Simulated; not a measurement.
# Tl2K3Cl2O5, PBE: a self-consistent calculation at fixed positions

Program: an electronic-structure code (development build), plane waves with its own PAW datasets. The cell is a known structure type with other elements put in, then strained and with its atoms displaced. It was generated, and needn't be a real material.

## Input

Lengths are in Å, energies in eV and positions fractional. Keys for the starting density, mixing and convergence are left out.

```yaml
crystal:
  lattice:
    - [-0.056735, 4.404494, -0.060002]
    - [4.413327, -0.056735, 0.023725]
    - [2.109119, 2.348835, -12.487296]
  atoms:
    - { symbol: Tl, position: [0.593087, 0.605212, 0.826496] }
    - { symbol: Tl, position: [0.403863, 0.387395, 0.173039] }
    - { symbol: K, position: [0.023813, 0.964161, 0.992194] }
    - { symbol: K, position: [0.162825, 0.172854, 0.675804] }
    - { symbol: K, position: [0.82859, 0.816958, 0.331529] }
    - { symbol: Cl, position: [0.732169, 0.7279, 0.574216] }
    - { symbol: Cl, position: [0.297927, 0.325369, 0.416055] }
    - { symbol: O, position: [0.510641, 0.481874, 0.001378] }
    - { symbol: O, position: [0.57945, 0.080016, 0.818975] }
    - { symbol: O, position: [0.07758, 0.592417, 0.819991] }
    - { symbol: O, position: [0.410512, 0.930882, 0.181064] }
    - { symbol: O, position: [0.929821, 0.400726, 0.184183] }
kpoints:
  mp_grid: { grid: [4, 4, 2], shift: [0.5, 0.5, 0.0] }
magnetization:
  spin_polarized: false
scf:
  occupations: { method: fermi_dirac }
  lower_state_search: "off"
hamiltonian:
  pseudopotentials: { kind: paw }
  xc: pbe
total_charge: -2
basis:
  ecutwfc: 420
```

## Result

- Free energy: -32485.9296 eV per cell, -2707.1608 eV per atom (its zero depends on the PAW datasets)
- Energy extrapolated to zero smearing: -32485.8464 eV per cell
- Valence electrons: 99
- k-points at the start of the run: 16
- Spin: not polarised

Electrons near each atom are the smooth valence density's integral over a sphere (radii in Å: Tl 1.40, K 1.40, Cl 1.28, O 0.95). The spheres may overlap, only waves up to 11 Å⁻¹ are summed, and the values aren't ionic charges.

| Atom | Electrons |
|---|---|
| Tl 1 | 11.44 |
| Tl 2 | 11.54 |
| K 3 | 7.85 |
| K 4 | 7.88 |
| K 5 | 7.89 |
| Cl 6 | 6.26 |
| Cl 7 | 6.26 |
| O 8 | 5.59 |
| O 9 | 5.58 |
| O 10 | 5.58 |
| O 11 | 5.59 |
| O 12 | 5.57 |

Long-wave Fourier components of the smooth valence density, as its integral over the cell times exp(-iG·r), in electrons:

| h k l | d, Å | Re | Im |
|---|---|---|---|
| 0 0 1 | 12.465 | 16.0 | 0.14 |
| 0 0 2 | 6.233 | -15.9 | 1.62 |
| 1 0 1 | 4.356 | -11.5 | -0.80 |
| 0 1 0 | 4.352 | -9.83 | 0.72 |
| 0 1 1 | 4.337 | -10.9 | 0.76 |
| 1 0 0 | 4.315 | -9.34 | -0.88 |
| 0 0 3 | 4.155 | -14.6 | 0.17 |
| 1 0 2 | 3.935 | -5.12 | 0.31 |
| 0 1 -1 | 3.914 | 0.25 | -1.45 |
| 0 1 2 | 3.880 | -8.00 | 1.00 |
| 1 0 -1 | 3.847 | -2.78 | -2.22 |
| 1 0 3 | 3.346 | 10.6 | 1.36 |
| 0 1 -2 | 3.321 | 13.3 | 3.31 |
| 0 1 3 | 3.287 | 8.92 | 2.50 |

This state isn't known to be the ground state.
